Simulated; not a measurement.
# B8F16, PBE: a self-consistent calculation at fixed positions

Program: an electronic-structure code (development build), plane waves with its own PAW datasets. The cell is disordered. It was generated, and needn't be a real material.

## Input

Lengths are in Å, energies in eV and positions fractional. Keys for the starting density, mixing and convergence are left out.

```yaml
crystal:
  lattice:
    - [6.409978, 0.133107, 0.822826]
    - [1.191648, 7.195393, 0.81335]
    - [-0.056929, 1.384883, 7.635711]
  atoms:
    - { symbol: B, position: [0.707176, 0.16441, 0.535092] }
    - { symbol: B, position: [0.757983, 0.743067, 0.520855] }
    - { symbol: B, position: [0.643356, 0.122017, 0.934935] }
    - { symbol: B, position: [0.113921, 0.919491, 0.429922] }
    - { symbol: B, position: [0.387662, 0.571896, 0.508175] }
    - { symbol: B, position: [0.588758, 0.788765, 0.199794] }
    - { symbol: B, position: [0.998451, 0.945285, 0.775927] }
    - { symbol: B, position: [0.983216, 0.376325, 0.628391] }
    - { symbol: F, position: [0.30231, 0.669882, 0.846998] }
    - { symbol: F, position: [0.40783, 0.909785, 0.611914] }
    - { symbol: F, position: [0.041534, 0.604588, 0.321637] }
    - { symbol: F, position: [0.018094, 0.283255, 0.336124] }
    - { symbol: F, position: [0.286845, 0.066972, 0.127586] }
    - { symbol: F, position: [0.321504, 0.363872, 0.822213] }
    - { symbol: F, position: [0.624684, 0.480579, 0.832819] }
    - { symbol: F, position: [0.474793, 0.269036, 0.187473] }
    - { symbol: F, position: [0.008437, 0.189266, 0.951018] }
    - { symbol: F, position: [0.883059, 0.96603, 0.18488] }
    - { symbol: F, position: [0.116738, 0.452503, 0.054312] }
    - { symbol: F, position: [0.321455, 0.049408, 0.838357] }
    - { symbol: F, position: [0.349327, 0.589036, 0.147718] }
    - { symbol: F, position: [0.787748, 0.375644, 0.110715] }
    - { symbol: F, position: [0.918403, 0.612954, 0.819135] }
    - { symbol: F, position: [0.323015, 0.254219, 0.470921] }
kpoints:
  mp_grid: { grid: [3, 3, 3], shift: [0.0, 0.5, 0.5] }
magnetization:
  spin_polarized: false
scf:
  occupations: { method: fermi_dirac }
  lower_state_search: "off"
hamiltonian:
  pseudopotentials: { kind: paw }
  xc: pbe
basis:
  ecutwfc: 420
```

## Result

- Free energy: -14107.4826 eV per cell, -587.8118 eV per atom (its zero depends on the PAW datasets)
- Energy extrapolated to zero smearing: -14106.9550 eV per cell
- Valence electrons: 136
- k-points at the start of the run: 14
- Spin: not polarised

Electrons near each atom are the smooth valence density's integral over a sphere (radii in Å: B 1.15, F 0.96). The spheres may overlap, only waves up to 11 Å⁻¹ are summed, and the values aren't ionic charges.

| Atom | Electrons |
|---|---|
| B 1 | 1.71 |
| B 2 | 1.74 |
| B 3 | 1.68 |
| B 4 | 1.70 |
| B 5 | 1.70 |
| B 6 | 1.70 |
| B 7 | 1.71 |
| B 8 | 1.69 |
| F 9 | 6.37 |
| F 10 | 6.46 |
| F 11 | 6.44 |
| F 12 | 6.42 |
| F 13 | 6.41 |
| F 14 | 6.40 |
| F 15 | 6.41 |
| F 16 | 6.36 |
| F 17 | 6.41 |
| F 18 | 6.47 |
| F 19 | 6.29 |
| F 20 | 6.41 |
| F 21 | 6.38 |
| F 22 | 6.33 |
| F 23 | 6.44 |
| F 24 | 6.44 |

Long-wave Fourier components of the smooth valence density, as its integral over the cell times exp(-iG·r), in electrons:

| h k l | d, Å | Re | Im |
|---|---|---|---|
| 0 0 1 | 7.425 | 22.7 | -3.95 |
| 0 1 0 | 6.938 | -12.8 | -18.2 |
| 1 0 0 | 6.324 | 4.52 | -24.5 |
| 0 1 1 | 5.915 | -18.0 | -8.57 |
| 1 1 0 | 5.125 | -8.47 | -2.84 |
| 1 0 1 | 4.991 | 6.43 | -12.5 |
| 1 1 1 | 4.829 | 19.6 | -3.03 |
| 1 0 -1 | 4.655 | -0.41 | 9.56 |
| 0 1 -1 | 4.506 | 0.70 | -6.51 |
| 1 -1 0 | 4.324 | -0.91 | -2.07 |
| 1 -1 -1 | 3.944 | -7.54 | 1.52 |
| 1 1 -1 | 3.792 | -0.19 | -1.37 |
| 0 0 2 | 3.712 | -11.5 | 4.26 |
| 0 1 2 | 3.710 | 5.28 | -21.5 |

This state isn't known to be the ground state.
